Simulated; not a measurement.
# Sb2Cd6S6, r2SCAN: a self-consistent calculation at fixed positions

Program: an electronic-structure code (development build), plane waves with its own PAW datasets. The cell is a known structure type with other elements put in, at an estimated volume. It was generated, and needn't be a real material.

## Input

Lengths are in Å, energies in eV and positions fractional. Keys for the starting density, mixing and convergence are left out.

```yaml
crystal:
  lattice:
    - [5.713142, 3.29848, 3.004916]
    - [-5.713142, 3.29848, 3.004916]
    - [0.0, -6.596971, 3.004916]
  atoms:
    - { symbol: Sb, position: [0.0, 0.0, 0.0] }
    - { symbol: Sb, position: [0.5, 0.5, 0.5] }
    - { symbol: Cd, position: [0.46, 0.265, 0.905] }
    - { symbol: Cd, position: [0.905, 0.46, 0.265] }
    - { symbol: Cd, position: [0.265, 0.905, 0.46] }
    - { symbol: Cd, position: [0.405, 0.765, 0.96] }
    - { symbol: Cd, position: [0.765, 0.96, 0.405] }
    - { symbol: Cd, position: [0.96, 0.405, 0.765] }
    - { symbol: S, position: [0.575, 0.24, 0.25] }
    - { symbol: S, position: [0.25, 0.575, 0.24] }
    - { symbol: S, position: [0.24, 0.25, 0.575] }
    - { symbol: S, position: [0.75, 0.74, 0.075] }
    - { symbol: S, position: [0.74, 0.075, 0.75] }
    - { symbol: S, position: [0.075, 0.75, 0.74] }
kpoints:
  mp_grid: { grid: [3, 3, 3], shift: [0.0, 0.0, 0.0] }
magnetization:
  spin_polarized: false
scf:
  occupations: { method: fermi_dirac }
  lower_state_search: "off"
hamiltonian:
  pseudopotentials: { kind: paw }
  xc: r2scan
basis:
  ecutwfc: 500
```

## Result

- Free energy: -68042.4696 eV per cell, -4860.1764 eV per atom (its zero depends on the PAW datasets)
- Energy extrapolated to zero smearing: -68042.3352 eV per cell
- Valence electrons: 186
- k-points at the start of the run: 6
- Spin: not polarised

Electrons near each atom are the smooth valence density's integral over a sphere (radii in Å: Sb 1.40, Cd 1.40, S 1.32). The spheres may overlap, only waves up to 11 Å⁻¹ are summed, and the values aren't ionic charges.

| Atom | Electrons |
|---|---|
| Sb 1 | 13.02 |
| Sb 2 | 13.02 |
| Cd 3 | 18.68 |
| Cd 4 | 18.68 |
| Cd 5 | 18.68 |
| Cd 6 | 18.68 |
| Cd 7 | 18.68 |
| Cd 8 | 18.68 |
| S 9 | 5.33 |
| S 10 | 5.33 |
| S 11 | 5.33 |
| S 12 | 5.33 |
| S 13 | 5.33 |
| S 14 | 5.33 |

Long-wave Fourier components of the smooth valence density, as its integral over the cell times exp(-iG·r), in electrons:

| h k l | d, Å | Re | Im |
|---|---|---|---|
| 1 -1 0 | 5.713 | -18.1 | 0.00 |
| 0 1 -1 | 5.713 | -18.1 | 0.00 |
| 1 0 -1 | 5.713 | -18.1 | 0.00 |
| 0 1 1 | 4.102 | 9.97 | -6.88 |
| 1 0 1 | 4.102 | 9.97 | -6.88 |
| 1 1 0 | 4.102 | 9.97 | -6.88 |
| 0 2 -1 | 3.455 | -40.0 | 13.6 |
| 1 -2 0 | 3.455 | 40.0 | 13.6 |
| 2 -1 0 | 3.455 | -40.0 | 13.6 |
| 0 1 -2 | 3.455 | 40.0 | 13.6 |
| 2 0 -1 | 3.455 | 40.0 | -13.6 |
| 1 0 -2 | 3.455 | -40.0 | -13.6 |
| 0 2 0 | 3.332 | 17.9 | 39.8 |
| 2 0 0 | 3.332 | 17.9 | 39.8 |

This state isn't known to be the ground state.
